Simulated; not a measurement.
# Fe2GdGe2, PBEsol: a self-consistent calculation at fixed positions

Program: an electronic-structure code (development build), plane waves with its own PAW datasets. The cell is a known structure type with other elements put in, at an estimated volume. It was generated, and needn't be a real material.

## Input

Lengths are in Å, energies in eV and positions fractional. Keys for the starting density, mixing and convergence are left out.

```yaml
crystal:
  lattice:
    - [0.0, 4.02322489, 0.0]
    - [4.02322489, 0.0, 0.0]
    - [2.01161194, 2.01161194, -5.22870352]
  atoms:
    - { symbol: Fe, position: [0.75, 0.25, 0.5], spin: 4, spin_axis: [1.0, 0.0, 0.0] }
    - { symbol: Fe, position: [0.25, 0.75, 0.5], spin: 4, spin_axis: [-0.5, 0.86602, 0.0] }
    - { symbol: Gd, position: [0.0, 0.0, 0.0], spin: 7, spin_axis: [-0.49999, -0.86603, 0.0] }
    - { symbol: Ge, position: [0.378, 0.378, 0.244] }
    - { symbol: Ge, position: [0.622, 0.622, 0.756] }
kpoints:
  mp_grid: { grid: [5, 5, 4], shift: [0.5, 0.5, 0.5] }
magnetization:
  noncollinear: true
  spin_orbit: false
scf:
  occupations: { method: fermi_dirac, width: 0.1163 }
hamiltonian:
  pseudopotentials: { kind: paw }
  xc: pbesol
basis:
  ecutwfc: 420
```

## Result

- Free energy: -26635.1596 eV per cell, -5327.0319 eV per atom (its zero depends on the PAW datasets)
- Energy extrapolated to zero smearing: -26635.0259 eV per cell
- Valence electrons: 78
- k-points at the start of the run: 30
- Spin: spinor wavefunctions
- Total spin moment of the cell: about (-2.3, -3.9, 0.0) μB

Electrons near each atom are the smooth valence density's integral over a sphere (radii in Å: Fe 1.40, Gd 1.40, Ge 1.40). The spheres may overlap, only waves up to 11 Å⁻¹ are summed, and the values aren't ionic charges. The spin moments are the program's own, under a smooth weight round each atom that overlaps its neighbours', so an atom can show some of a neighbour's spin and they needn't add up to the total.

| Atom | Electrons | Spin moment (x, y, z), μB |
|---|---|---|
| Fe 1 | 15.80 | 0.65, 1.10, 0.00 |
| Fe 2 | 15.80 | 0.62, 1.12, 0.00 |
| Gd 3 | 15.72 | -3.33, -5.77, 0.00 |
| Ge 4 | 13.35 | -0.01, -0.01, 0.00 |
| Ge 5 | 13.35 | -0.01, -0.01, 0.00 |

Long-wave Fourier components of the smooth valence density, as its integral over the cell times exp(-iG·r), in electrons:

| h k l | d, Å | Re | Im |
|---|---|---|---|
| 0 0 1 | 5.229 | -12.9 | 0.00 |
| 0 1 1 | 3.755 | -3.31 | 0.00 |
| 1 0 1 | 3.755 | -3.31 | 0.00 |
| 0 1 0 | 3.755 | -3.31 | 0.00 |
| 1 0 0 | 3.755 | -3.31 | 0.00 |
| 1 1 1 | 2.845 | 6.47 | 0.00 |
| 1 -1 0 | 2.845 | 6.47 | 0.00 |
| 0 1 2 | 2.635 | 21.1 | 0.00 |
| 0 1 -1 | 2.635 | 21.1 | 0.00 |
| 1 0 2 | 2.635 | 21.1 | 0.00 |
| 1 0 -1 | 2.635 | 21.1 | 0.00 |
| 0 0 2 | 2.614 | 12.2 | 0.00 |
| 1 1 2 | 2.499 | 29.6 | 0.00 |
| 1 1 0 | 2.499 | 29.5 | 0.00 |

This state isn't known to be the ground state.
